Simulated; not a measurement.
# Fe2P2O10, a composed functional: a self-consistent calculation at fixed positions

Program: an electronic-structure code (development build), plane waves with its own PAW datasets. The cell is a known structure type with other elements put in, at an estimated volume. It was generated, and needn't be a real material.

## Input

Lengths are in Å, energies in eV and positions fractional. Keys for the starting density, mixing and convergence are left out.

```yaml
crystal:
  lattice:
    - [6.18635231, 0.0, 0.0]
    - [0.0, 6.18635231, 0.0]
    - [0.0, 0.0, 3.97296508]
  atoms:
    - { symbol: Fe, position: [0.25, 0.25, 0.7826] }
    - { symbol: Fe, position: [0.75, 0.75, 0.2174] }
    - { symbol: P, position: [0.25, 0.75, 0.5] }
    - { symbol: P, position: [0.75, 0.25, 0.5] }
    - { symbol: O, position: [0.25, 0.25, 0.2074] }
    - { symbol: O, position: [0.75, 0.75, 0.7926] }
    - { symbol: O, position: [0.7422, 0.4453, 0.2865] }
    - { symbol: O, position: [0.0547, 0.7422, 0.2865] }
    - { symbol: O, position: [0.7578, 0.0547, 0.2865] }
    - { symbol: O, position: [0.4453, 0.7578, 0.2865] }
    - { symbol: O, position: [0.2578, 0.5547, 0.7135] }
    - { symbol: O, position: [0.9453, 0.2578, 0.7135] }
    - { symbol: O, position: [0.2422, 0.9453, 0.7135] }
    - { symbol: O, position: [0.5547, 0.2422, 0.7135] }
kpoints:
  mp_grid: { grid: [3, 3, 5], shift: [0.0, 0.0, 0.5] }
magnetization:
  spin_polarized: false
scf:
  occupations: { method: gaussian, width: 0.0528 }
  lower_state_search: "off"
hamiltonian:
  pseudopotentials: { kind: paw }
  xc:
    exchange: { pbe: { weight: 1.0, kappa: 0.54, mu: 0.2008 } }
    correlation: pbe
basis:
  ecutwfc: 420
```

## Result

- Free energy: -16078.8254 eV per cell, -1148.4875 eV per atom (its zero depends on the PAW datasets)
- Energy extrapolated to zero smearing: -16078.8145 eV per cell
- Valence electrons: 102
- k-points at the start of the run: 9
- Spin: not polarised

Electrons near each atom are the smooth valence density's integral over a sphere (radii in Å: Fe 1.40, P 1.39, O 0.95). The spheres may overlap, only waves up to 11 Å⁻¹ are summed, and the values aren't ionic charges.

| Atom | Electrons |
|---|---|
| Fe 1 | 16.90 |
| Fe 2 | 16.90 |
| P 3 | 11.06 |
| P 4 | 11.06 |
| O 5 | 5.49 |
| O 6 | 5.49 |
| O 7 | 5.92 |
| O 8 | 5.92 |
| O 9 | 5.92 |
| O 10 | 5.92 |
| O 11 | 5.92 |
| O 12 | 5.92 |
| O 13 | 5.92 |
| O 14 | 5.92 |

Long-wave Fourier components of the smooth valence density, as its integral over the cell times exp(-iG·r), in electrons:

| h k l | d, Å | Re | Im |
|---|---|---|---|
| 1 1 0 | 4.374 | -16.8 | 0.00 |
| 1 -1 0 | 4.374 | 16.8 | 0.00 |
| 0 0 1 | 3.973 | -6.22 | 0.00 |
| 0 1 1 | 3.343 | 26.3 | 0.00 |
| 0 1 -1 | 3.343 | -26.3 | 0.00 |
| 1 0 1 | 3.343 | 26.3 | 0.00 |
| 1 0 -1 | 3.343 | -26.3 | 0.00 |
| 0 2 0 | 3.093 | -38.6 | 0.00 |
| 2 0 0 | 3.093 | -38.6 | 0.00 |
| 1 1 1 | 2.941 | -12.5 | 0.00 |
| 1 1 -1 | 2.941 | -12.5 | 0.00 |
| 1 -1 1 | 2.941 | 12.5 | 0.00 |
| 1 -1 -1 | 2.941 | 12.5 | 0.00 |
| 0 2 1 | 2.441 | -3.50 | 0.00 |

This state isn't known to be the ground state.
